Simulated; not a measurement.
# Mn3Rh3As3, a composed functional: a self-consistent calculation at fixed positions

Program: an electronic-structure code (development build), plane waves with its own PAW datasets. The cell is disordered. It was generated, and needn't be a real material.

## Input

Lengths are in Å, energies in eV and positions fractional. Keys for the starting density, mixing and convergence are left out.

```yaml
crystal:
  lattice:
    - [4.781246, 0.230765, 0.788066]
    - [0.300289, 5.498666, 0.541705]
    - [0.225659, -0.866369, 5.286323]
  atoms:
    - { symbol: Mn, position: [0.080844, 0.982651, 0.696892] }
    - { symbol: Mn, position: [0.840137, 0.470116, 0.695722] }
    - { symbol: Mn, position: [0.626049, 0.877419, 0.551281] }
    - { symbol: Rh, position: [0.910011, 0.304912, 0.20584] }
    - { symbol: Rh, position: [0.972999, 0.758791, 0.112353] }
    - { symbol: Rh, position: [0.37981, 0.394398, 0.488696] }
    - { symbol: As, position: [0.457804, 0.217157, 0.888369] }
    - { symbol: As, position: [0.321636, 0.008426, 0.250776] }
    - { symbol: As, position: [0.481179, 0.601946, 0.088862] }
kpoints:
  mp_grid: { grid: [4, 4, 4], shift: [0.0, 0.0, 0.5] }
magnetization:
  spin_polarized: false
scf:
  occupations: { method: cold, width: 0.2689 }
  lower_state_search: "off"
hamiltonian:
  pseudopotentials: { kind: paw }
  xc: { exchange: { rpw86: 0.31, b88: 0.69 }, correlation: lyp }
basis:
  ecutwfc: 420
```

## Result

- Free energy: -45625.3518 eV per cell, -5069.4835 eV per atom (its zero depends on the PAW datasets)
- Energy extrapolated to zero smearing: -45625.3448 eV per cell
- Valence electrons: 141
- k-points at the start of the run: 32
- Spin: not polarised

Electrons near each atom are the smooth valence density's integral over a sphere (radii in Å: Mn 1.40, Rh 1.40, As 1.40). The spheres may overlap, only waves up to 11 Å⁻¹ are summed, and the values aren't ionic charges.

| Atom | Electrons |
|---|---|
| Mn 1 | 14.40 |
| Mn 2 | 14.49 |
| Mn 3 | 14.52 |
| Rh 4 | 16.25 |
| Rh 5 | 16.34 |
| Rh 6 | 16.37 |
| As 7 | 14.50 |
| As 8 | 14.67 |
| As 9 | 14.55 |

Long-wave Fourier components of the smooth valence density, as the integral over the cell of the density times exp(-iG·r), in electrons:

| h k l | d, Å | Re | Im |
|---|---|---|---|
| 0 1 0 | 5.475 | -0.78 | -5.61 |
| 0 0 1 | 5.240 | 0.04 | -6.74 |
| 1 0 0 | 4.718 | -5.42 | -2.05 |
| 0 1 -1 | 3.961 | -9.53 | 1.80 |
| 1 0 1 | 3.925 | -2.52 | -1.51 |
| 1 1 0 | 3.832 | -2.86 | -8.10 |
| 0 1 1 | 3.632 | -0.13 | 5.81 |
| 1 -1 0 | 3.362 | 10.6 | -19.8 |
| 1 1 1 | 3.259 | 3.34 | -0.63 |
| 1 0 -1 | 3.198 | 12.8 | -0.55 |
| 1 -1 1 | 3.125 | 5.25 | -6.83 |
| 1 1 -1 | 2.950 | 16.6 | 3.80 |
| 0 2 0 | 2.737 | 7.41 | 18.7 |
| 0 0 2 | 2.620 | -8.03 | -29.6 |

This state isn't known to be the ground state. Spin polarisation was switched off, and a magnetic state may lie much lower.
